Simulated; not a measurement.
# F8Li4Cs4, r2SCAN: a self-consistent calculation at fixed positions

Program: an electronic-structure code (development build), plane waves with its own PAW datasets. The cell is disordered. It was generated, and needn't be a real material.

## Input

Lengths are in Å, energies in eV and positions fractional. Keys for the starting density, mixing and convergence are left out.

```yaml
crystal:
  lattice:
    - [7.240366, -0.021607, -0.131925]
    - [-1.156169, 5.1972, 0.84766]
    - [0.146682, -0.297937, 7.871519]
  atoms:
    - { symbol: F, position: [0.936603, 0.045593, 0.84312] }
    - { symbol: F, position: [0.607864, 0.019794, 0.16379] }
    - { symbol: Li, position: [0.143126, 0.448952, 0.168949] }
    - { symbol: Li, position: [0.401017, 0.789743, 0.05354] }
    - { symbol: Li, position: [0.102601, 0.054018, 0.049111] }
    - { symbol: Li, position: [0.656272, 0.884187, 0.725212] }
    - { symbol: Cs, position: [0.725916, 0.379885, 0.894457] }
    - { symbol: Cs, position: [0.260157, 0.987659, 0.705414] }
    - { symbol: Cs, position: [0.88335, 0.997994, 0.389201] }
    - { symbol: Cs, position: [0.521735, 0.401439, 0.329871] }
    - { symbol: F, position: [0.994556, 0.709556, 0.174339] }
    - { symbol: F, position: [0.024391, 0.557597, 0.376744] }
    - { symbol: F, position: [0.337702, 0.542982, 0.844838] }
    - { symbol: F, position: [0.349088, 0.325537, 0.028148] }
    - { symbol: F, position: [0.804657, 0.949688, 0.057886] }
    - { symbol: F, position: [0.513741, 0.898894, 0.482984] }
kpoints:
  mp_grid: { grid: [3, 4, 3], shift: [0.5, 0.5, 0.0] }
magnetization:
  spin_polarized: false
scf:
  occupations: { method: fermi_dirac }
  lower_state_search: "off"
hamiltonian:
  pseudopotentials: { kind: paw }
  xc: r2scan
basis:
  ecutwfc: 500
```

## Result

- Free energy: -30047.2131 eV per cell, -1877.9508 eV per atom (its zero depends on the PAW datasets)
- Energy extrapolated to zero smearing: -30047.2051 eV per cell
- Valence electrons: 104
- k-points at the start of the run: 18
- Spin: not polarised

Electrons near each atom are the smooth valence density's integral over a sphere (radii in Å: F 0.96, Li 1.40, Cs 1.40). The spheres may overlap, only waves up to 11 Å⁻¹ are summed, and the values aren't ionic charges.

| Atom | Electrons |
|---|---|
| F 1 | 6.74 |
| F 2 | 6.77 |
| Li 3 | 2.92 |
| Li 4 | 2.62 |
| Li 5 | 3.13 |
| Li 6 | 2.44 |
| Cs 7 | 6.72 |
| Cs 8 | 6.74 |
| Cs 9 | 6.75 |
| Cs 10 | 6.72 |
| F 11 | 6.77 |
| F 12 | 6.74 |
| F 13 | 6.74 |
| F 14 | 6.76 |
| F 15 | 6.80 |
| F 16 | 6.72 |

Long-wave Fourier components of the smooth valence density, as its integral over the cell times exp(-iG·r), in electrons:

| h k l | d, Å | Re | Im |
|---|---|---|---|
| 0 0 1 | 7.822 | 16.1 | -10.8 |
| 1 0 0 | 7.061 | -0.47 | 4.58 |
| 1 0 1 | 5.313 | 9.90 | -3.70 |
| 0 1 0 | 5.221 | 12.4 | 3.27 |
| 1 0 -1 | 5.172 | -6.47 | 4.58 |
| 1 -1 0 | 4.729 | 3.23 | 9.56 |
| 0 1 1 | 4.605 | 3.61 | -4.08 |
| 1 -1 -1 | 4.219 | 16.7 | -3.41 |
| 0 1 -1 | 4.121 | -4.63 | -10.5 |
| 0 0 2 | 3.911 | 1.41 | 7.71 |
| 1 -1 1 | 3.894 | 8.97 | 10.6 |
| 1 1 0 | 3.813 | 0.18 | 22.8 |
| 1 1 1 | 3.574 | 26.9 | 27.5 |
| 2 0 0 | 3.531 | 10.7 | 9.43 |

This state isn't known to be the ground state.
